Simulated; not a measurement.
# P2Cu2Th, PBE: a self-consistent calculation at fixed positions

Program: an electronic-structure code (development build), plane waves with its own PAW datasets. The cell matches entry 8103563 of the Crystallography Open Database, at 1.006 times its volume per atom.

## Input

Lengths are in Å, energies in eV and positions fractional. Keys for the starting density, mixing and convergence are left out.

```yaml
crystal:
  lattice:
    - [2.017931, 3.49516, 0.0]
    - [-2.017931, 3.49516, 0.0]
    - [0.0, 0.0, 6.481628]
  atoms:
    - { symbol: P, position: [0.3333, 0.3334, 0.2645] }
    - { symbol: P, position: [0.6667, 0.6666, 0.7355] }
    - { symbol: Cu, position: [0.3333, 0.3334, 0.637] }
    - { symbol: Cu, position: [0.6667, 0.6666, 0.363] }
    - { symbol: Th, position: [0.0, 0.0, 0.0] }
kpoints:
  mp_grid: { grid: [5, 5, 3], shift: [0.0, 0.0, 0.0] }
magnetization:
  spin_polarized: false
scf:
  occupations: { method: fermi_dirac }
  lower_state_search: "off"
hamiltonian:
  pseudopotentials: { kind: paw }
  xc: pbe
basis:
  ecutwfc: 420
```

## Result

- Free energy: -27999.3059 eV per cell, -5599.8612 eV per atom (its zero depends on the PAW datasets)
- Energy extrapolated to zero smearing: -27999.3010 eV per cell
- Valence electrons: 60
- k-points at the start of the run: 24
- Spin: not polarised

Electrons near each atom are the smooth valence density's integral over a sphere (radii in Å: P 1.39, Cu 1.40, Th 1.40). The spheres may overlap, only waves up to 11 Å⁻¹ are summed, and the values aren't ionic charges.

| Atom | Electrons |
|---|---|
| P 1 | 4.75 |
| P 2 | 4.75 |
| Cu 3 | 18.62 |
| Cu 4 | 18.62 |
| Th 5 | 8.58 |

Long-wave Fourier components of the smooth valence density, as its integral over the cell times exp(-iG·r), in electrons:

| h k l | d, Å | Re | Im |
|---|---|---|---|
| 0 0 1 | 6.482 | -14.8 | 0.00 |
| 1 0 0 | 3.495 | -12.9 | 0.00 |
| 1 1 0 | 3.495 | -12.9 | 0.00 |
| 0 1 0 | 3.495 | -12.9 | 0.00 |
| 0 0 2 | 3.241 | -4.28 | 0.00 |
| 1 0 1 | 3.076 | 29.7 | 0.00 |
| 1 0 -1 | 3.076 | -2.35 | 0.00 |
| 1 1 1 | 3.076 | -2.35 | 0.00 |
| 1 1 -1 | 3.076 | 29.7 | 0.00 |
| 0 1 1 | 3.076 | 29.7 | 0.00 |
| 0 1 -1 | 3.076 | -2.33 | 0.00 |
| 1 0 2 | 2.376 | -16.8 | 0.00 |
| 1 0 -2 | 2.376 | 26.8 | 0.00 |
| 1 1 2 | 2.376 | 26.8 | 0.00 |

This state isn't known to be the ground state.
